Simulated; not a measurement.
# TiCo2Sn, r2SCAN with spin-orbit coupling: a self-consistent calculation at fixed positions

Program: an electronic-structure code (development build), plane waves with its own PAW datasets. The cell is a known structure type with other elements put in, at an estimated volume. It was generated, and needn't be a real material.

## Input

Lengths are in Å, energies in eV and positions fractional. Keys for the starting density, mixing and convergence are left out.

```yaml
crystal:
  lattice:
    - [0.0, 3.005478, 3.005478]
    - [3.005478, 0.0, 3.005478]
    - [3.005478, 3.005478, 0.0]
  atoms:
    - { symbol: Ti, position: [0.5, 0.5, 0.5], spin: 1, spin_axis: [0.02153, -0.99583, -0.08866] }
    - { symbol: Co, position: [0.25, 0.25, 0.25], spin: 3, spin_axis: [0.02153, -0.99583, -0.08866] }
    - { symbol: Co, position: [0.75, 0.75, 0.75], spin: 3, spin_axis: [0.02153, -0.99583, -0.08866] }
    - { symbol: Sn, position: [0.0, 0.0, 0.0] }
kpoints:
  mp_grid: { grid: [5, 5, 5], shift: [0.0, 0.0, 0.0] }
magnetization:
  noncollinear: true
  spin_orbit: true
scf:
  occupations: { method: methfessel_paxton, width: 0.0859 }
hamiltonian:
  pseudopotentials: { kind: paw_fr }
  xc: r2scan
basis:
  ecutwfc: 500
```

## Result

- Free energy: -18793.8823 eV per cell, -4698.4706 eV per atom (its zero depends on the PAW datasets)
- Energy extrapolated to zero smearing: -18793.8820 eV per cell
- Valence electrons: 60
- k-points at the start of the run: 63
- Spin: spinor wavefunctions
- Total spin moment of the cell: about (0.0, -2.0, -0.2) μB

Electrons near each atom are the smooth valence density's integral over a sphere (radii in Å: Ti 1.40, Co 1.39, Sn 1.40). The spheres may overlap, only waves up to 11 Å⁻¹ are summed, and the values aren't ionic charges. The spin moments are the program's own, under a smooth weight round each atom that overlaps its neighbours', so an atom can show some of a neighbour's spin and they needn't add up to the total.

| Atom | Electrons | Spin moment (x, y, z), μB |
|---|---|---|
| Ti 1 | 11.17 | 0.00, 0.18, 0.02 |
| Co 2 | 16.96 | 0.03, -1.14, -0.10 |
| Co 3 | 16.96 | 0.03, -1.14, -0.10 |
| Sn 4 | 12.77 | 0.00, 0.00, 0.00 |

Long-wave Fourier components of the smooth valence density, as its integral over the cell times exp(-iG·r), in electrons:

| h k l | d, Å | Re | Im |
|---|---|---|---|
| 0 0 1 | 3.470 | 1.06 | 0.00 |
| 0 1 0 | 3.470 | 1.06 | 0.00 |
| 1 0 0 | 3.470 | 1.06 | 0.00 |
| 1 1 1 | 3.470 | 1.06 | 0.00 |
| 0 1 1 | 3.006 | -9.85 | 0.00 |
| 1 0 1 | 3.006 | -9.85 | 0.00 |
| 1 1 0 | 3.006 | -9.85 | 0.00 |
| 0 1 -1 | 2.125 | 30.9 | 0.00 |
| 1 0 -1 | 2.125 | 30.9 | 0.00 |
| 1 1 2 | 2.125 | 30.9 | 0.00 |
| 1 2 1 | 2.125 | 30.9 | 0.00 |
| 1 -1 0 | 2.125 | 30.9 | 0.00 |
| 2 1 1 | 2.125 | 30.9 | 0.00 |
| 0 1 2 | 1.812 | 0.37 | 0.00 |

This state isn't known to be the ground state.
